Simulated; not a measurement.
# N4S4Sr2C4, a composed functional: a self-consistent calculation at fixed positions

Program: an electronic-structure code (development build), plane waves with its own PAW datasets. The cell is a known structure type with other elements put in, at an estimated volume, with no exact symmetry. It was generated, and needn't be a real material.

## Input

Lengths are in Å, energies in eV and positions fractional. Keys for the starting density, mixing and convergence are left out.

```yaml
crystal:
  lattice:
    - [4.88716124, 3.28298592, -0.01477925]
    - [4.87758884, -3.26875496, -0.00975417]
    - [0.2032284, 0.00647828, -8.06083789]
  atoms:
    - { symbol: "N", position: [0.71508, 0.159183, 0.448456] }
    - { symbol: "N", position: [0.83455, 0.28396, 0.044229] }
    - { symbol: "N", position: [0.264084, 0.834403, 0.54894] }
    - { symbol: "N", position: [0.148741, 0.738522, 0.940797] }
    - { symbol: S, position: [0.24993, 0.350409, 0.327677] }
    - { symbol: S, position: [0.660974, 0.746818, 0.175779] }
    - { symbol: S, position: [0.765026, 0.640085, 0.67533] }
    - { symbol: S, position: [0.346027, 0.245084, 0.82255] }
    - { symbol: Sr, position: [0.106343, 0.88882, 0.254433] }
    - { symbol: Sr, position: [0.909043, 0.088701, 0.759612] }
    - { symbol: C, position: [0.511031, 0.235576, 0.398092] }
    - { symbol: C, position: [0.752297, 0.479559, 0.098332] }
    - { symbol: C, position: [0.490631, 0.757017, 0.608356] }
    - { symbol: C, position: [0.238776, 0.519482, 0.893067] }
kpoints:
  mp_grid: { grid: [4, 4, 3], shift: [0.0, 0.0, 0.5] }
magnetization:
  spin_polarized: false
scf:
  occupations: { method: fermi_dirac }
  lower_state_search: "off"
hamiltonian:
  pseudopotentials: { kind: paw }
  xc:
    exchange: { pbe: { weight: 1.0, kappa: 0.842, mu: 0.2456 } }
    correlation: pbe
basis:
  ecutwfc: 420
```

## Result

- Free energy: -13307.4695 eV per cell, -950.5335 eV per atom (its zero depends on the PAW datasets)
- Energy extrapolated to zero smearing: -13307.4695 eV per cell
- Valence electrons: 80
- k-points at the start of the run: 26
- Spin: not polarised

Electrons near each atom are the smooth valence density's integral over a sphere (radii in Å: N 1.02, S 1.32, Sr 1.40, C 1.06). The spheres may overlap, only waves up to 11 Å⁻¹ are summed, and the values aren't ionic charges.

| Atom | Electrons |
|---|---|
| N 1 | 5.31 |
| N 2 | 5.40 |
| N 3 | 5.01 |
| N 4 | 5.18 |
| S 5 | 5.89 |
| S 6 | 5.79 |
| S 7 | 5.73 |
| S 8 | 5.74 |
| Sr 9 | 8.01 |
| Sr 10 | 8.05 |
| C 11 | 4.95 |
| C 12 | 5.00 |
| C 13 | 4.36 |
| C 14 | 4.59 |

Long-wave Fourier components of the smooth valence density, as the integral over the cell of the density times exp(-iG·r), in electrons:

| h k l | d, Å | Re | Im |
|---|---|---|---|
| 0 0 1 | 8.060 | 0.12 | 0.66 |
| 1 0 0 | 5.447 | 4.72 | -0.27 |
| 0 1 0 | 5.433 | 3.71 | 0.84 |
| 1 1 0 | 4.880 | 13.2 | 0.89 |
| 1 0 1 | 4.549 | 8.39 | 2.18 |
| 0 1 1 | 4.535 | -7.47 | 0.18 |
| 1 0 -1 | 4.479 | 8.70 | -0.09 |
| 0 1 -1 | 4.476 | -8.19 | -0.66 |
| 1 1 1 | 4.227 | 0.76 | -0.70 |
| 1 1 -1 | 4.125 | 0.22 | -1.30 |
| 0 0 2 | 4.030 | -4.93 | 1.90 |
| 1 -1 0 | 3.276 | -1.68 | -2.09 |
| 1 0 2 | 3.266 | 7.20 | 1.85 |
| 0 1 2 | 3.259 | 7.12 | 0.27 |

This state isn't known to be the ground state.
